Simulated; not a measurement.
# Cr2Se4, HSE06: a self-consistent calculation at fixed positions

Program: an electronic-structure code (development build), plane waves with its own PAW datasets. The cell is a known structure type with other elements put in, at an estimated volume. It was generated, and needn't be a real material.

## Input

Lengths are in Å, energies in eV and positions fractional. Keys for the starting density, mixing and convergence are left out.

```yaml
crystal:
  lattice:
    - [4.760726, 0.0, 0.0]
    - [0.0, 5.744686, 0.0]
    - [0.0, 0.0, 3.561323]
  atoms:
    - { symbol: Cr, position: [0.0, 0.0, 0.0], spin: 3.0 }
    - { symbol: Cr, position: [0.5, 0.5, 0.5], spin: 3.0 }
    - { symbol: Se, position: [0.2148, 0.3692, 0.0], spin: 0.0 }
    - { symbol: Se, position: [0.7852, 0.6308, 0.0], spin: 0.0 }
    - { symbol: Se, position: [0.7148, 0.1308, 0.5], spin: 0.0 }
    - { symbol: Se, position: [0.2852, 0.8692, 0.5], spin: 0.0 }
kpoints:
  mp_grid: { grid: [2, 2, 3], shift: [0, 0, 0] }
magnetization:
  spin_polarized: true
scf:
  occupations: { method: fermi_dirac }
hamiltonian:
  pseudopotentials: { kind: paw }
  xc: hse06
basis:
  ecutwfc: 420
```

## Result

The hybrid ran on the mesh above. Its free energy and density were then corrected to a 4×3×5 mesh, by adding the change that a PBE run showed between the two meshes.

- Free energy: -28637.6367 eV per cell, -4772.9395 eV per atom (its zero depends on the PAW datasets)
- Valence electrons: 92
- k-points at the start of the run: 8
- Spin: collinear
- Total spin moment of the cell: about 4.0 μB

Electrons near each atom are the smooth valence density's integral over a sphere (radii in Å: Cr 1.40, Se 1.40). The spheres may overlap, only waves up to 11 Å⁻¹ are summed, and the values aren't ionic charges. The spin moments are the program's own, from other spheres that don't overlap.

| Atom | Electrons | Spin moment, μB |
|---|---|---|
| Cr 1 | 13.93 | 2.42 |
| Cr 2 | 13.93 | 2.42 |
| Se 3 | 15.39 | -0.22 |
| Se 4 | 15.39 | -0.22 |
| Se 5 | 15.39 | -0.22 |
| Se 6 | 15.39 | -0.22 |

Long-wave Fourier components of the smooth valence density, as the integral over the cell of the density times exp(-iG·r), in electrons:

| h k l | d, Å | Re | Im |
|---|---|---|---|
| 1 1 0 | 3.666 | 13.8 | 0.00 |
| 1 -1 0 | 3.666 | 13.8 | 0.00 |
| 0 1 1 | 3.027 | -10.9 | 0.00 |
| 0 1 -1 | 3.027 | -10.9 | 0.00 |
| 0 2 0 | 2.872 | 15.1 | 0.00 |
| 1 0 1 | 2.852 | 27.3 | 0.00 |
| 1 0 -1 | 2.852 | 27.3 | 0.00 |
| 1 1 1 | 2.554 | -27.7 | 0.00 |
| 1 1 -1 | 2.554 | -27.7 | 0.00 |
| 1 -1 1 | 2.554 | 27.7 | 0.00 |
| 1 -1 -1 | 2.554 | 27.7 | 0.00 |
| 1 2 0 | 2.459 | 36.7 | 0.00 |
| 1 -2 0 | 2.459 | -36.7 | 0.00 |
| 2 0 0 | 2.380 | -17.6 | 0.00 |

This state isn't known to be the ground state. The atoms' spin moments are those before the correction to the finer mesh.
